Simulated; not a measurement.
# S6P2Tl2, a composed functional: a self-consistent calculation at fixed positions

Program: an electronic-structure code (development build), plane waves with its own PAW datasets. The cell is a slab in vacuum. It was generated, and needn't be a real material.

## Input

Lengths are in Å, energies in eV and positions fractional. Keys for the starting density, mixing and convergence are left out.

```yaml
crystal:
  lattice:
    - [7.07787, 0.0, 0.0]
    - [-2.4853, 6.635757, 0.0]
    - [0.0, 0.0, 20.60085029]
  atoms:
    - { symbol: S, position: [0.20383, 0.445127, 0.43670401] }
    - { symbol: S, position: [0.577782, 0.823239, 0.43904374] }
    - { symbol: P, position: [0.264875, 0.721926, 0.41260433] }
    - { symbol: P, position: [0.485941, 0.531291, 0.48180648] }
    - { symbol: Tl, position: [0.433618, 0.015439, 0.58739567] }
    - { symbol: Tl, position: [0.969138, 0.562905, 0.58261852] }
    - { symbol: S, position: [0.100115, 0.91515, 0.43594095] }
    - { symbol: S, position: [0.943706, 0.061366, 0.57363946] }
    - { symbol: S, position: [0.663528, 0.371917, 0.45406582] }
    - { symbol: S, position: [0.476745, 0.527167, 0.58399473] }
kpoints:
  mp_grid: { grid: [3, 3, 1], shift: [0.0, 0.0, 0.0] }
magnetization:
  spin_polarized: false
scf:
  occupations: { method: fermi_dirac }
  lower_state_search: "off"
hamiltonian:
  pseudopotentials: { kind: paw }
  xc: { exchange: r2scan, correlation: pbesol }
efield:
  axis: 3
  dipole_correction: true
  amplitude: 0.041
basis:
  ecutwfc: 500
```

## Result

- Free energy: -29919.0933 eV per cell, -2991.9093 eV per atom (its zero depends on the PAW datasets)
- Energy extrapolated to zero smearing: -29919.0204 eV per cell
- Valence electrons: 72
- k-points at the start of the run: 5
- Spin: not polarised

Electrons near each atom are the smooth valence density's integral over a sphere (radii in Å: S 1.32, P 1.39, Tl 1.40). The spheres may overlap, only waves up to 11 Å⁻¹ are summed, and the values aren't ionic charges.

| Atom | Electrons |
|---|---|
| S 1 | 5.72 |
| S 2 | 5.44 |
| P 3 | 5.15 |
| P 4 | 5.34 |
| Tl 5 | 11.07 |
| Tl 6 | 11.08 |
| S 7 | 5.15 |
| S 8 | 4.95 |
| S 9 | 5.37 |
| S 10 | 5.32 |

Long-wave Fourier components of the smooth valence density, as its integral over the cell times exp(-iG·r), in electrons:

| h k l | d, Å | Re | Im |
|---|---|---|---|
| 0 0 1 | 20.601 | -63.4 | 6.99 |
| 0 0 2 | 10.300 | 40.9 | -10.7 |
| 0 0 3 | 6.867 | -12.7 | 9.48 |
| 0 1 0 | 6.636 | -5.53 | 8.41 |
| 1 0 0 | 6.628 | -5.19 | -6.52 |
| 0 1 1 | 6.316 | 7.33 | -5.74 |
| 0 1 -1 | 6.316 | 3.47 | -8.50 |
| 1 0 1 | 6.310 | 2.75 | 5.95 |
| 1 0 -1 | 6.310 | 6.85 | 4.61 |
| 1 -1 0 | 5.820 | -8.52 | -3.98 |
| 1 -1 1 | 5.601 | 11.0 | -0.88 |
| 1 -1 -1 | 5.601 | 2.39 | 7.48 |
| 0 1 2 | 5.578 | -8.10 | 1.42 |
| 0 1 -2 | 5.578 | -1.85 | 6.20 |

This state isn't known to be the ground state.
